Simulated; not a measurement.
# Zn2Ni4O8, PBE: a self-consistent calculation at fixed positions

Program: an electronic-structure code (development build), plane waves with its own PAW datasets. The cell is a known structure type with other elements put in, at an estimated volume. It was generated, and needn't be a real material.

## Input

Lengths are in Å, energies in eV and positions fractional. Keys for the starting density, mixing and convergence are left out.

```yaml
crystal:
  lattice:
    - [0.0, 3.931544, 3.931544]
    - [3.931544, 0.0, 3.931544]
    - [3.931544, 3.931544, 0.0]
  atoms:
    - { symbol: Zn, position: [0.125, 0.125, 0.125] }
    - { symbol: Zn, position: [0.875, 0.875, 0.875] }
    - { symbol: Ni, position: [0.5, 0.5, 0.5] }
    - { symbol: Ni, position: [0.0, 0.5, 0.5] }
    - { symbol: Ni, position: [0.5, 0.5, 0.0] }
    - { symbol: Ni, position: [0.5, 0.0, 0.5] }
    - { symbol: O, position: [0.2639, 0.2639, 0.2639] }
    - { symbol: O, position: [0.2917, 0.7361, 0.7361] }
    - { symbol: O, position: [0.2639, 0.2639, 0.7083] }
    - { symbol: O, position: [0.7361, 0.2917, 0.7361] }
    - { symbol: O, position: [0.7083, 0.2639, 0.2639] }
    - { symbol: O, position: [0.7361, 0.7361, 0.7361] }
    - { symbol: O, position: [0.2639, 0.7083, 0.2639] }
    - { symbol: O, position: [0.7361, 0.7361, 0.2917] }
kpoints:
  mp_grid: { grid: [4, 4, 4], shift: [0.0, 0.0, 0.0] }
magnetization:
  spin_polarized: false
scf:
  occupations: { method: tetrahedron }
  lower_state_search: "off"
hamiltonian:
  pseudopotentials: { kind: paw }
  xc: pbe
basis:
  ecutwfc: 420
```

## Result

- Free energy: -34527.6638 eV per cell, -2466.2617 eV per atom (its zero depends on the PAW datasets)
- Valence electrons: 144
- k-points at the start of the run: 8
- Spin: not polarised

Electrons near each atom are the smooth valence density's integral over a sphere (radii in Å: Zn 1.40, Ni 1.38, O 0.95). The spheres may overlap, only waves up to 11 Å⁻¹ are summed, and the values aren't ionic charges.

| Atom | Electrons |
|---|---|
| Zn 1 | 12.35 |
| Zn 2 | 12.35 |
| Ni 3 | 19.38 |
| Ni 4 | 19.38 |
| Ni 5 | 19.38 |
| Ni 6 | 19.38 |
| O 7 | 5.80 |
| O 8 | 5.80 |
| O 9 | 5.80 |
| O 10 | 5.80 |
| O 11 | 5.80 |
| O 12 | 5.80 |
| O 13 | 5.80 |
| O 14 | 5.80 |

Long-wave Fourier components of the smooth valence density, as its integral over the cell times exp(-iG·r), in electrons:

| h k l | d, Å | Re | Im |
|---|---|---|---|
| 0 0 1 | 4.540 | -22.5 | 0.00 |
| 0 1 0 | 4.540 | -22.5 | 0.00 |
| 1 0 0 | 4.540 | -22.5 | 0.00 |
| 1 1 1 | 4.540 | 22.5 | 0.00 |
| 1 1 2 | 2.780 | -17.1 | 0.00 |
| 1 2 1 | 2.780 | -17.1 | 0.00 |
| 1 -1 0 | 2.780 | 17.1 | 0.00 |
| 2 1 1 | 2.780 | -17.1 | 0.00 |
| 0 1 -1 | 2.780 | 17.1 | 0.00 |
| 1 0 -1 | 2.780 | 17.1 | 0.00 |
| 0 1 2 | 2.371 | -32.7 | 0.00 |
| 0 2 1 | 2.371 | -32.7 | 0.00 |
| 1 0 2 | 2.371 | -32.7 | 0.00 |
| 1 2 2 | 2.371 | -32.7 | 0.00 |

This state isn't known to be the ground state.
